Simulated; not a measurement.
# SnS2, r2SCAN: a self-consistent calculation at fixed positions

Program: an electronic-structure code (development build), plane waves with its own PAW datasets. The cell is strained, with displaced atoms. It was generated, and needn't be a real material.

## Input

Lengths are in Å, energies in eV and positions fractional. Keys for the starting density, mixing and convergence are left out.

```yaml
crystal:
  lattice:
    - [3.659226, -0.026994, -0.006476]
    - [-1.852991, 3.077165, 0.032989]
    - [-0.010443, 0.055397, 5.683699]
  atoms:
    - { symbol: Sn, position: [0.001859, 0.981937, 0.985864] }
    - { symbol: S, position: [0.338836, 0.684932, 0.235759] }
    - { symbol: S, position: [0.59381, 0.327509, 0.767191] }
kpoints:
  mp_grid: { grid: [6, 6, 3], shift: [0.5, 0.0, 0.5] }
magnetization:
  spin_polarized: false
scf:
  occupations: { method: cold, width: 0.2054 }
  lower_state_search: "off"
hamiltonian:
  pseudopotentials: { kind: paw }
  xc: r2scan
basis:
  ecutwfc: 500
```

## Result

- Free energy: -7850.8599 eV per cell, -2616.9533 eV per atom (its zero depends on the PAW datasets)
- Energy extrapolated to zero smearing: -7850.8599 eV per cell
- Valence electrons: 26
- k-points at the start of the run: 54
- Spin: not polarised

Electrons near each atom are the smooth valence density's integral over a sphere (radii in Å: Sn 1.40, S 1.32). The spheres may overlap, only waves up to 11 Å⁻¹ are summed, and the values aren't ionic charges.

| Atom | Electrons |
|---|---|
| Sn 1 | 12.55 |
| S 2 | 5.43 |
| S 3 | 5.61 |

Long-wave Fourier components of the smooth valence density, as the integral over the cell of the density times exp(-iG·r), in electrons:

| h k l | d, Å | Re | Im |
|---|---|---|---|
| 0 0 1 | 5.683 | 12.4 | 0.97 |
| 1 -1 0 | 3.162 | 6.44 | -1.54 |
| 1 0 0 | 3.121 | 4.42 | -0.93 |
| 0 1 0 | 3.063 | 5.79 | 0.99 |
| 0 0 2 | 2.841 | 3.08 | 1.44 |
| 1 -1 -1 | 2.779 | 3.04 | -2.79 |
| 1 -1 1 | 2.748 | 11.4 | 0.70 |
| 1 0 1 | 2.744 | 3.92 | -0.19 |
| 1 0 -1 | 2.727 | 10.2 | -0.08 |
| 0 1 1 | 2.718 | 11.0 | 1.29 |
| 0 1 -1 | 2.675 | 3.27 | 0.33 |
| 1 -1 -2 | 2.127 | 5.53 | -1.67 |
| 1 0 2 | 2.108 | 6.55 | 1.10 |
| 0 1 2 | 2.104 | 6.74 | 1.60 |

This state isn't known to be the ground state.
